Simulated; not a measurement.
# Li2Cu4S8Y2, BLYP +U: a self-consistent calculation at fixed positions

Program: an electronic-structure code (development build), plane waves with its own PAW datasets. The cell is a known structure type with other elements put in, then strained and with its atoms displaced. It was generated, and needn't be a real material.

## Input

Lengths are in Å, energies in eV and positions fractional. Keys for the starting density, mixing and convergence are left out.

```yaml
crystal:
  lattice:
    - [-7.379884, -0.031982, -0.025757]
    - [0.019158, -0.014713, 5.490233]
    - [0.049103, 9.102984, 2.720671]
  atoms:
    - { symbol: Li, position: [0.771832, 0.840671, 0.787835] }
    - { symbol: Li, position: [0.256501, 0.672613, 0.219513] }
    - { symbol: Cu, position: [0.776698, 0.324447, 0.80466], spin: 1.0 }
    - { symbol: Cu, position: [0.256497, 0.155979, 0.194083], spin: 1.0 }
    - { symbol: Cu, position: [0.490808, 0.742982, 0.997352], spin: 1.0 }
    - { symbol: Cu, position: [0.02853, 0.687297, 0.016927], spin: 1.0 }
    - { symbol: S, position: [0.741781, 0.016064, 0.983989] }
    - { symbol: S, position: [0.265111, 0.998614, 0.020677] }
    - { symbol: S, position: [0.496507, 0.655483, 0.796443] }
    - { symbol: S, position: [0.488707, 0.417232, 0.212232] }
    - { symbol: S, position: [0.977921, 0.608694, 0.7846] }
    - { symbol: S, position: [0.985653, 0.392776, 0.246994] }
    - { symbol: S, position: [0.753498, 0.181661, 0.582536] }
    - { symbol: S, position: [0.276364, 0.798463, 0.389271] }
    - { symbol: "Y", position: [0.794983, 0.836819, 0.360297] }
    - { symbol: "Y", position: [0.265762, 0.18457, 0.633291] }
kpoints:
  mp_grid: { grid: [3, 4, 2], shift: [0.5, 0.0, 0.0] }
magnetization:
  spin_polarized: true
scf:
  occupations: { method: fermi_dirac }
  lower_state_search: "off"
hamiltonian:
  pseudopotentials: { kind: paw }
  xc: blyp
  hubbard:
    projectors: all-electron-ortho-atomic
    sites: [{ species: Cu, l: d, u_eff: 4.15 }]
basis:
  ecutwfc: 420
```

## Result

- Free energy: -41926.2658 eV per cell, -2620.3916 eV per atom (its zero depends on the PAW datasets)
- Energy extrapolated to zero smearing: -41926.0545 eV per cell
- Valence electrons: 152
- k-points at the start of the run: 14
- Spin: collinear, with every site's spin moment under 0.01 μB

Electrons near each atom are the smooth valence density's integral over a sphere (radii in Å: Li 1.40, Cu 1.40, S 1.32, Y 1.40). The spheres may overlap, only waves up to 11 Å⁻¹ are summed, and the values aren't ionic charges.

| Atom | Electrons |
|---|---|
| Li 1 | 3.73 |
| Li 2 | 3.97 |
| Cu 3 | 18.96 |
| Cu 4 | 18.94 |
| Cu 5 | 18.99 |
| Cu 6 | 18.45 |
| S 7 | 5.40 |
| S 8 | 5.49 |
| S 9 | 5.31 |
| S 10 | 5.26 |
| S 11 | 5.43 |
| S 12 | 5.22 |
| S 13 | 5.17 |
| S 14 | 5.29 |
| Y 15 | 8.43 |
| Y 16 | 8.41 |

Long-wave Fourier components of the smooth valence density, as its integral over the cell times exp(-iG·r), in electrons:

| h k l | d, Å | Re | Im |
|---|---|---|---|
| 0 0 1 | 9.110 | 43.7 | -3.06 |
| 1 0 0 | 7.380 | 2.36 | -4.00 |
| 1 0 -1 | 5.759 | 30.6 | -4.09 |
| 1 0 1 | 5.710 | -34.7 | -4.38 |
| 0 1 0 | 5.264 | 0.46 | 8.54 |
| 0 1 1 | 5.249 | -1.20 | 12.7 |
| 0 0 2 | 4.555 | -3.21 | -0.67 |
| 1 -1 -1 | 4.296 | -7.50 | 21.1 |
| 1 -1 0 | 4.294 | -8.11 | -9.32 |
| 1 1 0 | 4.277 | -6.85 | -15.1 |
| 1 1 1 | 4.259 | 5.23 | 11.1 |
| 0 1 -1 | 4.084 | -12.6 | 35.6 |
| 0 1 2 | 4.062 | -8.90 | 37.2 |
| 1 0 -2 | 3.891 | 26.4 | -4.64 |

This state isn't known to be the ground state.
